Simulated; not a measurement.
# Ni3B3As3, a composed functional: a self-consistent calculation at fixed positions

Program: an electronic-structure code (development build), plane waves with its own PAW datasets. The cell is a known structure type with other elements put in, at an estimated volume. It was generated, and needn't be a real material.

## Input

Lengths are in Å, energies in eV and positions fractional. Keys for the starting density, mixing and convergence are left out.

```yaml
crystal:
  lattice:
    - [5.767719, 0.0, 0.0]
    - [-2.88386, 4.994994, 0.0]
    - [0.0, 0.0, 3.453826]
  atoms:
    - { symbol: Ni, position: [0.2515, 0.0, 0.0] }
    - { symbol: Ni, position: [0.7485, 0.7485, 0.0] }
    - { symbol: Ni, position: [0.0, 0.2515, 0.0] }
    - { symbol: B, position: [0.5729, 0.0, 0.5] }
    - { symbol: B, position: [0.4271, 0.4271, 0.5] }
    - { symbol: B, position: [0.0, 0.5729, 0.5] }
    - { symbol: As, position: [0.0, 0.0, 0.5] }
    - { symbol: As, position: [0.3333, 0.6667, 0.0] }
    - { symbol: As, position: [0.6667, 0.3333, 0.0] }
kpoints:
  mp_grid: { grid: [4, 4, 5], shift: [0.0, 0.0, 0.0] }
magnetization:
  spin_polarized: false
scf:
  occupations: { method: fermi_dirac }
  lower_state_search: "off"
hamiltonian:
  pseudopotentials: { kind: paw }
  xc: { exchange: slater, correlation: lyp }
basis:
  ecutwfc: 420
```

## Result

- Free energy: -31869.5728 eV per cell, -3541.0636 eV per atom (its zero depends on the PAW datasets)
- Energy extrapolated to zero smearing: -31869.5017 eV per cell
- Valence electrons: 108
- k-points at the start of the run: 21
- Spin: not polarised

Electrons near each atom are the smooth valence density's integral over a sphere (radii in Å: Ni 1.38, B 1.15, As 1.40). The spheres may overlap, only waves up to 11 Å⁻¹ are summed, and the values aren't ionic charges.

| Atom | Electrons |
|---|---|
| Ni 1 | 18.49 |
| Ni 2 | 18.49 |
| Ni 3 | 18.49 |
| B 4 | 2.39 |
| B 5 | 2.39 |
| B 6 | 2.39 |
| As 7 | 14.87 |
| As 8 | 14.73 |
| As 9 | 14.73 |

Long-wave Fourier components of the smooth valence density, as its integral over the cell times exp(-iG·r), in electrons:

| h k l | d, Å | Re | Im |
|---|---|---|---|
| 0 1 0 | 4.995 | 14.1 | 0.00 |
| 1 0 0 | 4.995 | 14.1 | 0.00 |
| 1 -1 0 | 4.995 | 14.0 | 0.00 |
| 0 0 1 | 3.454 | 49.7 | 0.00 |
| 1 1 0 | 2.884 | 14.3 | -25.0 |
| 1 -2 0 | 2.884 | 14.3 | -25.0 |
| 2 -1 0 | 2.884 | 14.3 | 25.0 |
| 0 1 1 | 2.841 | -5.42 | 0.00 |
| 0 1 -1 | 2.841 | -5.42 | 0.00 |
| 1 0 1 | 2.841 | -5.42 | 0.00 |
| 1 0 -1 | 2.841 | -5.42 | 0.00 |
| 1 -1 1 | 2.841 | -5.43 | 0.00 |
| 1 -1 -1 | 2.841 | -5.43 | 0.00 |
| 0 2 0 | 2.498 | -10.4 | 0.00 |

This state isn't known to be the ground state.
